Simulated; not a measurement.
# Ga2Te4Sb2, a composed functional: a self-consistent calculation at fixed positions

Program: an electronic-structure code (development build), plane waves with its own PAW datasets. The cell is a known structure type with other elements put in, at an estimated volume. It was generated, and needn't be a real material.

## Input

Lengths are in Å, energies in eV and positions fractional. Keys for the starting density, mixing and convergence are left out.

```yaml
crystal:
  lattice:
    - [0.0, 0.0, 6.894934]
    - [4.232877, -4.232877, 3.447467]
    - [4.232877, 4.232877, -3.447467]
  atoms:
    - { symbol: Ga, position: [0.75, 0.5, 0.5] }
    - { symbol: Ga, position: [0.25, 0.5, 0.5] }
    - { symbol: Te, position: [0.67, 0.5, 0.84] }
    - { symbol: Te, position: [0.17, 0.16, 0.5] }
    - { symbol: Te, position: [0.33, 0.5, 0.16] }
    - { symbol: Te, position: [0.83, 0.84, 0.5] }
    - { symbol: Sb, position: [0.25, 0.0, 0.0] }
    - { symbol: Sb, position: [0.75, 0.0, 0.0] }
kpoints:
  mp_grid: { grid: [2, 2, 2], shift: [0, 0, 0] }
magnetization:
  spin_polarized: false
scf:
  occupations: { method: fermi_dirac, width: 0.013 }
hamiltonian:
  pseudopotentials: { kind: paw }
  xc: { exchange: pbesol, correlation: pbesol, exx: { coeff: 0.139 } }
basis:
  ecutwfc: 420
```

## Result

The hybrid ran on the mesh above. Its free energy and density were then corrected to a 4×3×3 mesh, by adding the change that a PBEsol run showed between the two meshes.

- Free energy: -48005.8813 eV per cell, -6000.7352 eV per atom (its zero depends on the PAW datasets)
- Valence electrons: 120
- k-points at the start of the run: 4
- Spin: not polarised

Electrons near each atom are the smooth valence density's integral over a sphere (radii in Å: Ga 1.40, Te 1.40, Sb 1.40). The spheres may overlap, only waves up to 11 Å⁻¹ are summed, and the values aren't ionic charges.

| Atom | Electrons |
|---|---|
| Ga 1 | 11.97 |
| Ga 2 | 11.97 |
| Te 3 | 14.08 |
| Te 4 | 14.08 |
| Te 5 | 14.08 |
| Te 6 | 14.08 |
| Sb 7 | 12.78 |
| Sb 8 | 12.78 |

Long-wave Fourier components of the smooth valence density, as its integral over the cell times exp(-iG·r), in electrons:

| h k l | d, Å | Re | Im |
|---|---|---|---|
| 0 0 1 | 5.986 | -10.4 | 0.00 |
| 0 1 0 | 5.986 | -10.4 | 0.00 |
| 0 1 1 | 4.233 | 17.7 | 0.00 |
| 0 1 -1 | 4.233 | 17.7 | 0.00 |
| 2 1 -1 | 3.447 | 3.23 | 0.00 |
| 1 2 0 | 3.319 | -30.1 | 0.00 |
| 1 2 -1 | 3.319 | 30.1 | 0.00 |
| 1 -1 0 | 3.319 | 30.1 | 0.00 |
| 1 0 1 | 3.319 | -30.1 | 0.00 |
| 1 0 -2 | 3.319 | 30.1 | 0.00 |
| 1 1 1 | 3.319 | 30.1 | 0.00 |
| 1 1 -2 | 3.319 | -30.1 | 0.00 |
| 1 -1 -1 | 3.319 | -30.1 | 0.00 |
| 0 0 2 | 2.993 | 46.2 | 0.00 |

This state isn't known to be the ground state.
